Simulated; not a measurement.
# Cu4Sc4O8, PBE +U: a self-consistent calculation at fixed positions

Program: an electronic-structure code (development build), plane waves with its own PAW datasets. The cell matches entry 4000161 of the Crystallography Open Database, at 1.008 times its volume per atom.

## Input

Lengths are in Å, energies in eV and positions fractional. Keys for the starting density, mixing and convergence are left out.

```yaml
crystal:
  lattice:
    - [3.22614033, 0.0, 0.0]
    - [-1.61307016, 2.79391594, 0.0]
    - [0.0, 0.0, 22.8726761]
  atoms:
    - { symbol: Cu, position: [0.3333, 0.6667, 0.125] }
    - { symbol: Cu, position: [0.3333, 0.6667, 0.625] }
    - { symbol: Cu, position: [0.6666, 0.3333, 0.375] }
    - { symbol: Cu, position: [0.6666, 0.3333, 0.875] }
    - { symbol: Sc, position: [0.0, 0.0, 0.0] }
    - { symbol: Sc, position: [0.0, 0.0, 0.5] }
    - { symbol: Sc, position: [0.0, 0.0, 0.25] }
    - { symbol: Sc, position: [0.0, 0.0, 0.75] }
    - { symbol: O, position: [0.3333, 0.6667, 0.04475] }
    - { symbol: O, position: [0.3333, 0.6667, 0.54475] }
    - { symbol: O, position: [0.6666, 0.3333, 0.29475] }
    - { symbol: O, position: [0.6666, 0.3333, 0.79475] }
    - { symbol: O, position: [0.3333, 0.6667, 0.20525] }
    - { symbol: O, position: [0.3333, 0.6667, 0.70525] }
    - { symbol: O, position: [0.6667, 0.3334, 0.45525] }
    - { symbol: O, position: [0.6667, 0.3334, 0.95525] }
kpoints:
  mp_grid: { grid: [6, 6, 1], shift: [0.0, 0.0, 0.5] }
magnetization:
  spin_polarized: true
scf:
  occupations: { method: fermi_dirac }
hamiltonian:
  pseudopotentials: { kind: paw }
  xc: pbe
  hubbard:
    projectors: all-electron-ortho-atomic
    sites: [{ species: Cu, l: d, u: 6.11, j: 0.67 }]
basis:
  ecutwfc: 420
```

## Result

- Free energy: -39598.6561 eV per cell, -2474.9160 eV per atom (its zero depends on the PAW datasets)
- Energy extrapolated to zero smearing: -39598.6561 eV per cell
- Valence electrons: 168
- k-points at the start of the run: 20
- Spin: collinear, with every site's spin moment under 0.01 μB

Electrons near each atom are the smooth valence density's integral over a sphere (radii in Å: Cu 1.40, Sc 1.40, O 0.95). The spheres may overlap, only waves up to 11 Å⁻¹ are summed, and the values aren't ionic charges.

| Atom | Electrons |
|---|---|
| Cu 1 | 19.03 |
| Cu 2 | 19.03 |
| Cu 3 | 19.03 |
| Cu 4 | 19.03 |
| Sc 5 | 9.94 |
| Sc 6 | 9.94 |
| Sc 7 | 9.94 |
| Sc 8 | 9.94 |
| O 9 | 5.77 |
| O 10 | 5.77 |
| O 11 | 5.77 |
| O 12 | 5.77 |
| O 13 | 5.77 |
| O 14 | 5.77 |
| O 15 | 5.77 |
| O 16 | 5.77 |

Long-wave Fourier components of the smooth valence density, as its integral over the cell times exp(-iG·r), in electrons:

| h k l | d, Å | Re | Im |
|---|---|---|---|
| 0 0 4 | 5.718 | -14.3 | 0.00 |
| 0 0 8 | 2.859 | 59.7 | 0.00 |
| 1 0 0 | 2.794 | -21.8 | -0.01 |
| 1 -1 0 | 2.794 | -21.8 | -0.01 |
| 0 1 0 | 2.794 | -21.8 | 0.00 |
| 1 0 2 | 2.714 | -63.6 | -0.02 |
| 1 0 -2 | 2.714 | 63.6 | 0.02 |
| 1 -1 2 | 2.714 | 63.6 | 0.02 |
| 1 -1 -2 | 2.714 | -63.6 | -0.02 |
| 0 1 2 | 2.714 | 63.6 | 0.00 |
| 0 1 -2 | 2.714 | -63.6 | 0.00 |
| 1 0 4 | 2.510 | 41.2 | 0.01 |
| 1 0 -4 | 2.510 | 41.2 | 0.00 |
| 1 -1 4 | 2.510 | 41.2 | 0.01 |

This state isn't known to be the ground state.
